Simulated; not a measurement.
# Ba2Cu3Br2O4H, PBE: a self-consistent calculation at fixed positions

Program: an electronic-structure code (development build), plane waves with its own PAW datasets. The cell is a crystal's, with a point defect. It was generated, and needn't be a real material.

## Input

Lengths are in Å, energies in eV and positions fractional. Keys for the starting density, mixing and convergence are left out.

```yaml
crystal:
  lattice:
    - [0.041667, 5.709013, -0.015182]
    - [5.515566, 0.041667, 0.0454]
    - [2.718961, 2.895289, -7.303787]
  atoms:
    - { symbol: Ba, position: [0.371939, 0.386733, 0.26487] }
    - { symbol: Ba, position: [0.637503, 0.655033, 0.7079] }
    - { symbol: Cu, position: [0.491237, 0.970565, 0.010581] }
    - { symbol: Cu, position: [0.002134, 0.513469, 0.985048] }
    - { symbol: Cu, position: [0.997827, 0.010818, 0.987295] }
    - { symbol: Br, position: [0.748392, 0.257233, 0.504844] }
    - { symbol: Br, position: [0.243725, 0.732639, 0.493937] }
    - { symbol: O, position: [0.242586, 0.24668, 0.007716] }
    - { symbol: O, position: [0.254096, 0.737756, 0.015991] }
    - { symbol: O, position: [0.761368, 0.763405, 0.993192] }
    - { symbol: O, position: [0.73745, 0.256474, 0.007916] }
    - { symbol: H, position: [0.011776, 0.214119, 0.717206] }
kpoints:
  mp_grid: { grid: [4, 4, 3], shift: [0.0, 0.5, 0.0] }
magnetization:
  spin_polarized: false
scf:
  occupations: { method: fermi_dirac }
  lower_state_search: "off"
hamiltonian:
  pseudopotentials: { kind: paw }
  xc: pbe
basis:
  ecutwfc: 420
```

## Result

- Free energy: -39629.4898 eV per cell, -3302.4575 eV per atom (its zero depends on the PAW datasets)
- Energy extrapolated to zero smearing: -39629.3665 eV per cell
- Valence electrons: 116
- k-points at the start of the run: 24
- Spin: not polarised

Electrons near each atom are the smooth valence density's integral over a sphere (radii in Å: Ba 1.40, Cu 1.40, Br 1.40, O 0.95, H 0.66). The spheres may overlap, only waves up to 11 Å⁻¹ are summed, and the values aren't ionic charges.

| Atom | Electrons |
|---|---|
| Ba 1 | 7.39 |
| Ba 2 | 7.35 |
| Cu 3 | 18.99 |
| Cu 4 | 18.83 |
| Cu 5 | 18.82 |
| Br 6 | 6.12 |
| Br 7 | 6.13 |
| O 8 | 5.58 |
| O 9 | 5.63 |
| O 10 | 5.65 |
| O 11 | 5.58 |
| H 12 | 0.49 |

Long-wave Fourier components of the smooth valence density, as its integral over the cell times exp(-iG·r), in electrons:

| h k l | d, Å | Re | Im |
|---|---|---|---|
| 0 0 1 | 7.318 | 61.6 | 1.65 |
| 1 0 1 | 5.328 | 7.43 | 3.67 |
| 1 0 0 | 5.308 | 9.24 | -0.85 |
| 0 1 0 | 5.189 | 7.35 | 3.56 |
| 0 1 1 | 5.133 | 10.5 | 2.88 |
| 1 1 1 | 3.996 | -13.3 | -3.18 |
| 1 -1 0 | 3.937 | -13.9 | 4.21 |
| 1 0 2 | 3.719 | 22.2 | 7.75 |
| 1 0 -1 | 3.699 | 24.3 | -6.33 |
| 0 1 -1 | 3.684 | 22.7 | 2.49 |
| 0 0 2 | 3.659 | 64.3 | 0.03 |
| 0 1 2 | 3.624 | 21.6 | 1.57 |
| 1 1 0 | 3.519 | -8.21 | -2.27 |
| 1 1 2 | 3.495 | -10.6 | -0.88 |

This state isn't known to be the ground state.
